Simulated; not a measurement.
# Mg6Pt2, PBE0: a self-consistent calculation at fixed positions

Program: an electronic-structure code (development build), plane waves with its own PAW datasets. The cell is strained, with displaced atoms. It was generated, and needn't be a real material.

## Input

Lengths are in Å, energies in eV and positions fractional. Keys for the starting density, mixing and convergence are left out.

```yaml
crystal:
  lattice:
    - [4.583304, 0.097287, -0.041763]
    - [-2.207399, 3.866412, 0.031684]
    - [-0.075934, 0.022679, 8.518546]
  atoms:
    - { symbol: Mg, position: [0.026178, 0.995481, 0.251599] }
    - { symbol: Mg, position: [0.991904, 0.979859, 0.768078] }
    - { symbol: Pt, position: [0.345019, 0.687735, 0.260345] }
    - { symbol: Pt, position: [0.687767, 0.311626, 0.760131] }
    - { symbol: Mg, position: [0.349738, 0.674338, 0.592718] }
    - { symbol: Mg, position: [0.681359, 0.344557, 0.080039] }
    - { symbol: Mg, position: [0.361903, 0.659733, 0.920396] }
    - { symbol: Mg, position: [0.682286, 0.351761, 0.424055] }
kpoints:
  mp_grid: { grid: [3, 3, 1], shift: [0, 0, 0] }
magnetization:
  spin_polarized: false
scf:
  occupations: { method: fermi_dirac }
hamiltonian:
  pseudopotentials: { kind: paw }
  xc: pbe0
basis:
  ecutwfc: 420
```

## Result

The hybrid ran on the mesh above. Its free energy and density were then corrected to a 5×5×2 mesh, by adding the change that a PBE run showed between the two meshes.

- Free energy: -36594.8249 eV per cell, -4574.3531 eV per atom (its zero depends on the PAW datasets)
- Valence electrons: 96
- k-points at the start of the run: 5
- Spin: not polarised

Electrons near each atom are the smooth valence density's integral over a sphere (radii in Å: Mg 1.40, Pt 1.40). The spheres may overlap, only waves up to 11 Å⁻¹ are summed, and the values aren't ionic charges.

| Atom | Electrons |
|---|---|
| Mg 1 | 9.20 |
| Mg 2 | 9.22 |
| Pt 3 | 17.06 |
| Pt 4 | 17.09 |
| Mg 5 | 8.99 |
| Mg 6 | 9.00 |
| Mg 7 | 9.02 |
| Mg 8 | 8.96 |

Long-wave Fourier components of the smooth valence density, as its integral over the cell times exp(-iG·r), in electrons:

| h k l | d, Å | Re | Im |
|---|---|---|---|
| 0 0 1 | 8.517 | 1.24 | 0.78 |
| 0 0 2 | 4.259 | -27.2 | 4.75 |
| 1 0 0 | 4.028 | -13.5 | 2.39 |
| 0 1 0 | 3.912 | -11.4 | 2.02 |
| 1 -1 0 | 3.881 | -15.1 | 0.60 |
| 1 0 -1 | 3.660 | 11.6 | 0.96 |
| 1 0 1 | 3.623 | -10.8 | 1.94 |
| 0 1 1 | 3.563 | 10.2 | -1.31 |
| 1 -1 -1 | 3.556 | -3.51 | 0.95 |
| 0 1 -1 | 3.547 | -9.35 | -1.72 |
| 1 -1 1 | 3.507 | 6.15 | -1.68 |
| 1 0 -2 | 2.946 | -10.4 | 1.25 |
| 1 0 2 | 2.908 | -11.9 | 2.25 |
| 1 -1 -2 | 2.895 | -6.75 | -1.65 |

This state isn't known to be the ground state.
